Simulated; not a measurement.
# K6Cd2Ge2, r2SCAN: a self-consistent calculation at fixed positions

Program: an electronic-structure code (development build), plane waves with its own PAW datasets. The cell is a known structure type with other elements put in, at an estimated volume. It was generated, and needn't be a real material.

## Input

Lengths are in Å, energies in eV and positions fractional. Keys for the starting density, mixing and convergence are left out.

```yaml
crystal:
  lattice:
    - [3.417528, 5.919332, 0.0]
    - [-3.417528, 5.919332, 0.0]
    - [0.0, -3.946217, 6.672223]
  atoms:
    - { symbol: K, position: [0.5621, 0.9638, 0.7149] }
    - { symbol: K, position: [0.189, 0.5621, 0.7149] }
    - { symbol: K, position: [0.9638, 0.189, 0.7149] }
    - { symbol: K, position: [0.4379, 0.0362, 0.2851] }
    - { symbol: K, position: [0.811, 0.4379, 0.2851] }
    - { symbol: K, position: [0.0362, 0.811, 0.2851] }
    - { symbol: Cd, position: [0.36694, 0.36694, 0.10082] }
    - { symbol: Cd, position: [0.63306, 0.63306, 0.89918] }
    - { symbol: Ge, position: [0.15927, 0.15927, 0.47781] }
    - { symbol: Ge, position: [0.84073, 0.84073, 0.52219] }
kpoints:
  mp_grid: { grid: [3, 3, 3], shift: [0.0, 0.0, 0.5] }
magnetization:
  spin_polarized: false
scf:
  occupations: { method: cold, width: 0.0448 }
  lower_state_search: "off"
hamiltonian:
  pseudopotentials: { kind: paw }
  xc: r2scan
basis:
  ecutwfc: 500
```

## Result

- Free energy: -34382.1481 eV per cell, -3438.2148 eV per atom (its zero depends on the PAW datasets)
- Energy extrapolated to zero smearing: -34382.1482 eV per cell
- Valence electrons: 122
- k-points at the start of the run: 6
- Spin: not polarised

Electrons near each atom are the smooth valence density's integral over a sphere (radii in Å: K 1.40, Cd 1.40, Ge 1.40). The spheres may overlap, only waves up to 11 Å⁻¹ are summed, and the values aren't ionic charges.

| Atom | Electrons |
|---|---|
| K 1 | 8.16 |
| K 2 | 8.16 |
| K 3 | 8.16 |
| K 4 | 8.16 |
| K 5 | 8.16 |
| K 6 | 8.16 |
| Cd 7 | 18.78 |
| Cd 8 | 18.78 |
| Ge 9 | 13.26 |
| Ge 10 | 13.26 |

Long-wave Fourier components of the smooth valence density, as its integral over the cell times exp(-iG·r), in electrons:

| h k l | d, Å | Re | Im |
|---|---|---|---|
| 0 0 1 | 6.672 | -6.55 | 0.00 |
| 1 0 0 | 5.676 | -3.84 | 0.00 |
| 0 1 0 | 5.676 | -3.84 | 0.00 |
| 1 1 -1 | 5.676 | -3.84 | 0.00 |
| 1 0 -1 | 5.095 | -19.5 | 0.00 |
| 0 1 -1 | 5.095 | -19.5 | 0.00 |
| 1 1 0 | 5.095 | -19.5 | 0.00 |
| 1 0 1 | 3.821 | -42.1 | 0.00 |
| 0 1 1 | 3.821 | -42.1 | 0.00 |
| 1 1 -2 | 3.821 | -42.1 | 0.00 |
| 2 1 -1 | 3.417 | 35.0 | 0.00 |
| 1 -1 0 | 3.417 | 35.0 | 0.00 |
| 1 2 -1 | 3.417 | 35.0 | 0.00 |
| 0 0 2 | 3.336 | -1.31 | 0.00 |

This state isn't known to be the ground state.
